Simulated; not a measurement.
# Tl3Se3As, HSE06: a self-consistent calculation at fixed positions

Program: an electronic-structure code (development build), plane waves with its own PAW datasets. The cell matches entry 1527527 of the Crystallography Open Database, at 1.030 times its volume per atom.

## Input

Lengths are in Å, energies in eV and positions fractional. Keys for the starting density, mixing and convergence are left out.

```yaml
crystal:
  lattice:
    - [4.983576, 2.877265, 2.387946]
    - [-4.983576, 2.877265, 2.387946]
    - [0.0, -5.754541, 2.387946]
  atoms:
    - { symbol: Tl, position: [0.2052, 0.2052, 0.5896] }
    - { symbol: Tl, position: [0.5896, 0.2052, 0.2052] }
    - { symbol: Tl, position: [0.2052, 0.5896, 0.2052] }
    - { symbol: Se, position: [0.6532, 0.6532, 0.0376] }
    - { symbol: Se, position: [0.0376, 0.6532, 0.6532] }
    - { symbol: Se, position: [0.6532, 0.0376, 0.6532] }
    - { symbol: As, position: [0.745, 0.745, 0.745] }
kpoints:
  mp_grid: { grid: [2, 2, 2], shift: [0, 0, 0] }
magnetization:
  spin_polarized: false
scf:
  occupations: { method: fermi_dirac, width: 0.0555 }
hamiltonian:
  pseudopotentials: { kind: paw }
  xc: hse06
basis:
  ecutwfc: 420
```

## Result

The hybrid ran on the mesh above. Its free energy and density were then corrected to a 3×3×3 mesh, by adding the change that a PBE run showed between the two meshes.

- Free energy: -55612.1365 eV per cell, -7944.5909 eV per atom (its zero depends on the PAW datasets)
- Valence electrons: 102
- k-points at the start of the run: 4
- Spin: not polarised

Electrons near each atom are the smooth valence density's integral over a sphere (radii in Å: Tl 1.40, Se 1.40, As 1.40). The spheres may overlap, only waves up to 11 Å⁻¹ are summed, and the values aren't ionic charges.

| Atom | Electrons |
|---|---|
| Tl 1 | 11.17 |
| Tl 2 | 11.17 |
| Tl 3 | 11.17 |
| Se 4 | 15.08 |
| Se 5 | 15.08 |
| Se 6 | 15.08 |
| As 7 | 14.47 |

Long-wave Fourier components of the smooth valence density, as its integral over the cell times exp(-iG·r), in electrons:

| h k l | d, Å | Re | Im |
|---|---|---|---|
| 0 1 0 | 5.513 | -5.87 | 18.3 |
| 1 0 0 | 5.513 | -5.87 | 18.3 |
| 0 0 1 | 5.513 | -5.87 | 18.3 |
| 1 0 -1 | 4.984 | 0.84 | 0.00 |
| 0 1 -1 | 4.984 | 0.84 | 0.00 |
| 1 -1 0 | 4.984 | 0.84 | 0.00 |
| 1 1 -1 | 3.697 | 11.4 | 9.71 |
| 1 -1 1 | 3.697 | 11.4 | 9.71 |
| 1 -1 -1 | 3.697 | 11.4 | -9.71 |
| 1 1 0 | 3.308 | -25.1 | 20.5 |
| 1 0 1 | 3.308 | -25.1 | 20.5 |
| 0 1 1 | 3.308 | -25.1 | 20.5 |
| 0 1 -2 | 2.969 | -5.80 | -3.57 |
| 0 2 -1 | 2.969 | -5.80 | 3.57 |

This state isn't known to be the ground state.
